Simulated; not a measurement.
# CoO3Ba, r2SCAN +U: a self-consistent calculation at fixed positions

Program: an electronic-structure code (development build), plane waves with its own PAW datasets. The cell is a known structure type with other elements put in, at an estimated volume. It was generated, and needn't be a real material.

## Input

Lengths are in Å, energies in eV and positions fractional. Keys for the starting density, mixing and convergence are left out.

```yaml
crystal:
  lattice:
    - [3.84209143, 0.0, 0.0]
    - [0.0, 3.84209143, 0.0]
    - [0.0, 0.0, 3.84209143]
  atoms:
    - { symbol: Co, position: [0.0, 0.0, 0.0], spin: 5.0 }
    - { symbol: O, position: [0.5, 0.0, 0.0] }
    - { symbol: O, position: [0.0, 0.5, 0.0] }
    - { symbol: O, position: [0.0, 0.0, 0.5] }
    - { symbol: Ba, position: [0.5, 0.5, 0.5] }
kpoints:
  mp_grid: { grid: [5, 5, 5], shift: [0.0, 0.0, 0.0] }
magnetization:
  spin_polarized: true
scf:
  occupations: { method: fermi_dirac, width: 0.0903 }
hamiltonian:
  pseudopotentials: { kind: paw }
  xc: r2scan
  hubbard:
    projectors: all-electron-ortho-atomic
    sites: [{ species: Co, l: d, u_eff: 1.96 }]
basis:
  ecutwfc: 500
```

## Result

- Free energy: -12801.8567 eV per cell, -2560.3713 eV per atom (its zero depends on the PAW datasets)
- Energy extrapolated to zero smearing: -12801.8312 eV per cell
- Valence electrons: 45
- k-points at the start of the run: 63 (the crystal's symmetry wasn't imposed)
- Spin: collinear
- Total spin moment of the cell: about 3.1 μB

Electrons near each atom are the smooth valence density's integral over a sphere (radii in Å: Co 1.39, O 0.95, Ba 1.40). The spheres may overlap, only waves up to 11 Å⁻¹ are summed, and the values aren't ionic charges. The spin moments are the program's own, from other spheres that don't overlap.

| Atom | Electrons | Spin moment, μB |
|---|---|---|
| Co 1 | 17.56 | 2.47 |
| O 2 | 5.71 | 0.15 |
| O 3 | 5.71 | 0.15 |
| O 4 | 5.71 | 0.15 |
| Ba 5 | 7.45 | 0.02 |

Eigenvalues of the Hubbard occupation matrices (spin up; spin down):

- Co 1 3d: 0.87 0.87 1.00 1.00 1.00; 0.26 0.26 0.39 0.39 0.94

Long-wave Fourier components of the smooth valence density, as the integral over the cell of the density times exp(-iG·r), in electrons:

| h k l | d, Å | Re | Im |
|---|---|---|---|
| 0 0 1 | 3.842 | 13.6 | 0.00 |
| 0 1 0 | 3.842 | 13.6 | 0.00 |
| 1 0 0 | 3.842 | 13.6 | 0.00 |
| 0 1 1 | 2.717 | 10.2 | 0.00 |
| 0 1 -1 | 2.717 | 10.3 | 0.00 |
| 1 0 1 | 2.717 | 10.2 | 0.00 |
| 1 0 -1 | 2.717 | 10.3 | 0.00 |
| 1 1 0 | 2.717 | 10.2 | 0.00 |
| 1 -1 0 | 2.717 | 10.3 | 0.00 |
| 1 1 1 | 2.218 | -1.69 | 0.00 |
| 1 1 -1 | 2.218 | -1.63 | 0.00 |
| 1 -1 1 | 2.218 | -1.63 | 0.00 |
| 1 -1 -1 | 2.218 | -1.63 | 0.00 |
| 0 0 2 | 1.921 | 18.4 | 0.00 |

This state isn't known to be the ground state.
